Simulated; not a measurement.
# B2N4Li5K, a composed functional: a self-consistent calculation at fixed positions

Program: an electronic-structure code (development build), plane waves with its own PAW datasets. The cell is a crystal's, with a point defect. It was generated, and needn't be a real material.

## Input

Lengths are in Å, energies in eV and positions fractional. Keys for the starting density, mixing and convergence are left out.

```yaml
crystal:
  lattice:
    - [4.8928, -0.007638, -0.000139]
    - [-0.007638, 4.927674, -0.025866]
    - [-0.000158, -0.029296, 5.554565]
  atoms:
    - { symbol: B, position: [0.000956, 0.999732, 0.980934] }
    - { symbol: B, position: [0.499137, 0.518057, 0.5025] }
    - { symbol: "N", position: [0.313733, 0.303368, 0.512581] }
    - { symbol: "N", position: [0.201569, 0.813068, 0.00587] }
    - { symbol: "N", position: [0.667323, 0.701108, 0.483118] }
    - { symbol: "N", position: [0.802842, 0.207384, 0.979594] }
    - { symbol: Li, position: [0.011001, 0.492274, 0.244047] }
    - { symbol: Li, position: [0.00303, 0.515072, 0.761667] }
    - { symbol: Li, position: [0.494527, 0.01893, 0.277018] }
    - { symbol: K, position: [0.485062, 0.973385, 0.752788] }
    - { symbol: Li, position: [0.016813, 0.035922, 0.503794] }
    - { symbol: Li, position: [0.508785, 0.48837, 0.00915] }
kpoints:
  mp_grid: { grid: [4, 4, 3], shift: [0.5, 0.5, 0.5] }
magnetization:
  spin_polarized: false
scf:
  occupations: { method: fermi_dirac, width: 0.0188 }
  lower_state_search: "off"
hamiltonian:
  pseudopotentials: { kind: paw }
  xc:
    exchange: { pbe: { weight: 1.0, kappa: 0.769, mu: 0.2021 } }
    correlation: pbe
basis:
  ecutwfc: 420
```

## Result

- Free energy: -4400.5835 eV per cell, -366.7153 eV per atom (its zero depends on the PAW datasets)
- Energy extrapolated to zero smearing: -4400.5835 eV per cell
- Valence electrons: 50
- k-points at the start of the run: 24
- Spin: not polarised

Electrons near each atom are the smooth valence density's integral over a sphere (radii in Å: B 1.15, N 1.02, Li 1.40, K 1.40). The spheres may overlap, only waves up to 11 Å⁻¹ are summed, and the values aren't ionic charges.

| Atom | Electrons |
|---|---|
| B 1 | 4.16 |
| B 2 | 4.73 |
| N 3 | 5.06 |
| N 4 | 5.09 |
| N 5 | 5.25 |
| N 6 | 5.01 |
| Li 7 | 2.83 |
| Li 8 | 2.90 |
| Li 9 | 2.99 |
| K 10 | 8.53 |
| Li 11 | 2.84 |
| Li 12 | 2.83 |

Long-wave Fourier components of the smooth valence density, as its integral over the cell times exp(-iG·r), in electrons:

| h k l | d, Å | Re | Im |
|---|---|---|---|
| 0 0 1 | 5.554 | -0.06 | 5.47 |
| 0 1 0 | 4.928 | 4.61 | 0.37 |
| 1 0 0 | 4.893 | -5.86 | -1.37 |
| 0 1 -1 | 3.705 | 4.22 | -4.38 |
| 1 0 -1 | 3.672 | 5.48 | 3.90 |
| 1 0 1 | 3.671 | 6.37 | -2.94 |
| 0 1 1 | 3.667 | 3.90 | 4.40 |
| 1 -1 0 | 3.477 | -3.29 | 0.62 |
| 1 1 0 | 3.466 | -2.56 | -2.74 |
| 1 -1 1 | 2.957 | -13.2 | -4.95 |
| 1 1 -1 | 2.951 | 11.3 | 3.04 |
| 1 -1 -1 | 2.938 | -12.0 | 2.12 |
| 1 1 1 | 2.931 | 12.9 | -2.11 |
| 0 0 2 | 2.777 | 8.65 | 1.60 |

This state isn't known to be the ground state.
